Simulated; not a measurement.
# Be4La2N4, PBE0: a self-consistent calculation at fixed positions

Program: an electronic-structure code (development build), plane waves with its own PAW datasets. The cell is a known structure type with other elements put in, then strained and with its atoms displaced. It was generated, and needn't be a real material.

## Input

Lengths are in Å, energies in eV and positions fractional. Keys for the starting density, mixing and convergence are left out.

```yaml
crystal:
  lattice:
    - [-2.699675, 2.949553, 3.518247]
    - [3.094863, -3.076316, 3.906798]
    - [2.571079, 2.94772, -3.612611]
  atoms:
    - { symbol: Be, position: [0.876045, 0.353093, 0.242617] }
    - { symbol: Be, position: [0.373814, 0.112772, 0.482478] }
    - { symbol: Be, position: [0.117649, 0.631276, 0.759906] }
    - { symbol: Be, position: [0.58371, 0.833844, 0.46465] }
    - { symbol: La, position: [0.241068, 0.264891, 0.008995] }
    - { symbol: La, position: [0.759261, 0.759791, 0.013857] }
    - { symbol: "N", position: [0.296501, 0.812735, 0.171032] }
    - { symbol: "N", position: [0.826252, 0.675718, 0.50442] }
    - { symbol: "N", position: [0.678757, 0.166216, 0.82272] }
    - { symbol: "N", position: [0.199924, 0.363836, 0.515068] }
kpoints:
  mp_grid: { grid: [2, 2, 3], shift: [0, 0, 0] }
magnetization:
  spin_polarized: false
scf:
  occupations: { method: fermi_dirac }
hamiltonian:
  pseudopotentials: { kind: paw }
  xc: pbe0
basis:
  ecutwfc: 420
```

## Result

The hybrid ran on the mesh above. Its free energy and density were then corrected to a 4×4×5 mesh, by adding the change that a PBE run showed between the two meshes.

- Free energy: -14423.3937 eV per cell, -1442.3394 eV per atom (its zero depends on the PAW datasets)
- Valence electrons: 50
- k-points at the start of the run: 8
- Spin: not polarised

Electrons near each atom are the smooth valence density's integral over a sphere (radii in Å: Be 1.31, La 1.40, N 1.02). The spheres may overlap, only waves up to 11 Å⁻¹ are summed, and the values aren't ionic charges.

| Atom | Electrons |
|---|---|
| Be 1 | 3.14 |
| Be 2 | 3.46 |
| Be 3 | 3.37 |
| Be 4 | 3.52 |
| La 5 | 8.24 |
| La 6 | 8.22 |
| N 7 | 5.12 |
| N 8 | 4.94 |
| N 9 | 4.95 |
| N 10 | 4.96 |

Long-wave Fourier components of the smooth valence density, as its integral over the cell times exp(-iG·r), in electrons:

| h k l | d, Å | Re | Im |
|---|---|---|---|
| 0 1 0 | 4.726 | -1.21 | 1.04 |
| 0 1 -1 | 4.675 | -0.90 | -0.47 |
| 1 0 0 | 4.542 | 0.84 | -0.68 |
| 1 0 -1 | 4.274 | 2.89 | 0.34 |
| 1 -1 0 | 4.161 | 6.41 | 1.11 |
| 0 0 1 | 3.991 | 5.46 | -0.59 |
| 1 1 -1 | 3.696 | 8.09 | 0.30 |
| 1 -1 1 | 2.945 | 0.03 | 0.05 |
| 0 2 -1 | 2.908 | -12.4 | -0.77 |
| 1 -1 -1 | 2.819 | 0.86 | 0.66 |
| 1 1 0 | 2.787 | -9.56 | 2.25 |
| 1 1 -2 | 2.642 | -11.7 | 0.31 |
| 2 0 -1 | 2.639 | -8.62 | -1.70 |
| 1 -2 1 | 2.563 | 7.53 | 0.64 |

This state isn't known to be the ground state.
